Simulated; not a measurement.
# Be2Cl2Ti2, a composed functional: a self-consistent calculation at fixed positions

Program: an electronic-structure code (development build), plane waves with its own PAW datasets. The cell is a known structure type with other elements put in, at an estimated volume. It was generated, and needn't be a real material.

## Input

Lengths are in Å, energies in eV and positions fractional. Keys for the starting density, mixing and convergence are left out.

```yaml
crystal:
  lattice:
    - [3.84708666, 0.0, 0.0]
    - [0.0, 3.41522964, 0.0]
    - [0.0, 0.0, 8.17480571]
  atoms:
    - { symbol: Be, position: [0.75, 0.75, 0.9446] }
    - { symbol: Be, position: [0.25, 0.25, 0.0554] }
    - { symbol: Cl, position: [0.25, 0.25, 0.66804] }
    - { symbol: Cl, position: [0.75, 0.75, 0.33196] }
    - { symbol: Ti, position: [0.25, 0.75, 0.88068] }
    - { symbol: Ti, position: [0.75, 0.25, 0.11932] }
kpoints:
  mp_grid: { grid: [5, 5, 3], shift: [0.5, 0.0, 0.5] }
magnetization:
  spin_polarized: false
scf:
  occupations: { method: fermi_dirac }
  lower_state_search: "off"
hamiltonian:
  pseudopotentials: { kind: paw }
  xc: { exchange: r2scan, correlation: pbesol }
basis:
  ecutwfc: 500
```

## Result

- Free energy: -7375.2919 eV per cell, -1229.2153 eV per atom (its zero depends on the PAW datasets)
- Energy extrapolated to zero smearing: -7375.2248 eV per cell
- Valence electrons: 42
- k-points at the start of the run: 18
- Spin: not polarised

Electrons near each atom are the smooth valence density's integral over a sphere (radii in Å: Be 1.31, Cl 1.28, Ti 1.40). The spheres may overlap, only waves up to 11 Å⁻¹ are summed, and the values aren't ionic charges.

| Atom | Electrons |
|---|---|
| Be 1 | 2.76 |
| Be 2 | 2.76 |
| Cl 3 | 6.26 |
| Cl 4 | 6.26 |
| Ti 5 | 11.32 |
| Ti 6 | 11.32 |

Long-wave Fourier components of the smooth valence density, as its integral over the cell times exp(-iG·r), in electrons:

| h k l | d, Å | Re | Im |
|---|---|---|---|
| 0 0 1 | 8.175 | 13.1 | 0.00 |
| 0 0 2 | 4.087 | -1.64 | 0.00 |
| 1 0 1 | 3.481 | 17.6 | 0.00 |
| 1 0 -1 | 3.481 | -17.6 | 0.00 |
| 0 1 1 | 3.151 | -4.06 | 0.00 |
| 0 1 -1 | 3.151 | 4.06 | 0.00 |
| 1 0 2 | 2.801 | 7.75 | 0.00 |
| 1 0 -2 | 2.801 | -7.75 | 0.00 |
| 0 0 3 | 2.725 | -1.50 | 0.00 |
| 0 1 2 | 2.621 | -18.3 | 0.00 |
| 0 1 -2 | 2.621 | 18.3 | 0.00 |
| 1 1 0 | 2.554 | 6.63 | 0.00 |
| 1 -1 0 | 2.554 | -6.63 | 0.00 |
| 1 1 1 | 2.438 | 10.6 | 0.00 |

This state isn't known to be the ground state.
